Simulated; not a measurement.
# In, r2SCAN: a self-consistent calculation at fixed positions

Program: an electronic-structure code (development build), plane waves with its own PAW datasets. The system is an isolated atom, molecule or cluster in a periodic box.

## Input

Lengths are in Å, energies in eV and positions fractional. Keys for the starting density, mixing and convergence are left out.

```yaml
crystal:
  lattice:
    - [8.431903, 0.0, 0.0]
    - [0.0, 11.873182, 0.0]
    - [0.0, 0.0, 9.985226]
  atoms:
    - { symbol: In, position: [0.345177, 0.59249, 0.764854] }
kpoints:
  mp_grid: { grid: [1, 1, 1], shift: [0.0, 0.0, 0.0] }
magnetization:
  spin_polarized: false
scf:
  occupations: { method: fermi_dirac }
  lower_state_search: "off"
hamiltonian:
  pseudopotentials: { kind: paw }
  xc: r2scan
basis:
  ecutwfc: 500
```

## Result

- Free energy: -5609.1835 eV per cell, -5609.1835 eV per atom (its zero depends on the PAW datasets)
- Energy extrapolated to zero smearing: -5609.0540 eV per cell
- Valence electrons: 13
- k-points at the start of the run: 1
- Spin: not polarised

Electrons near each atom are the smooth valence density's integral over a sphere (radii in Å: In 1.40). The spheres may overlap, only waves up to 11 Å⁻¹ are summed, and the values aren't ionic charges.

| Atom | Electrons |
|---|---|
| In 1 | 11.23 |

Long-wave Fourier components of the smooth valence density, as its integral over the cell times exp(-iG·r), in electrons:

| h k l | d, Å | Re | Im |
|---|---|---|---|
| 0 1 0 | 11.873 | -10.3 | 6.79 |
| 0 0 1 | 9.985 | 1.13 | 12.1 |
| 1 0 0 | 8.432 | -6.73 | -9.87 |
| 0 1 1 | 7.642 | -7.26 | -9.08 |
| 0 1 -1 | 7.642 | 5.45 | 10.3 |
| 1 1 0 | 6.875 | 10.6 | 4.36 |
| 1 -1 0 | 6.875 | 0.19 | 11.4 |
| 1 0 1 | 6.442 | 8.67 | -7.18 |
| 1 0 -1 | 6.442 | -9.85 | 5.44 |
| 0 2 0 | 5.937 | 4.31 | -9.97 |
| 1 1 1 | 5.662 | -3.18 | 10.3 |
| 1 1 -1 | 5.662 | 5.03 | -9.55 |
| 1 -1 1 | 5.662 | -10.7 | 1.19 |
| 1 -1 -1 | 5.662 | 10.8 | 0.82 |

This state isn't known to be the ground state.
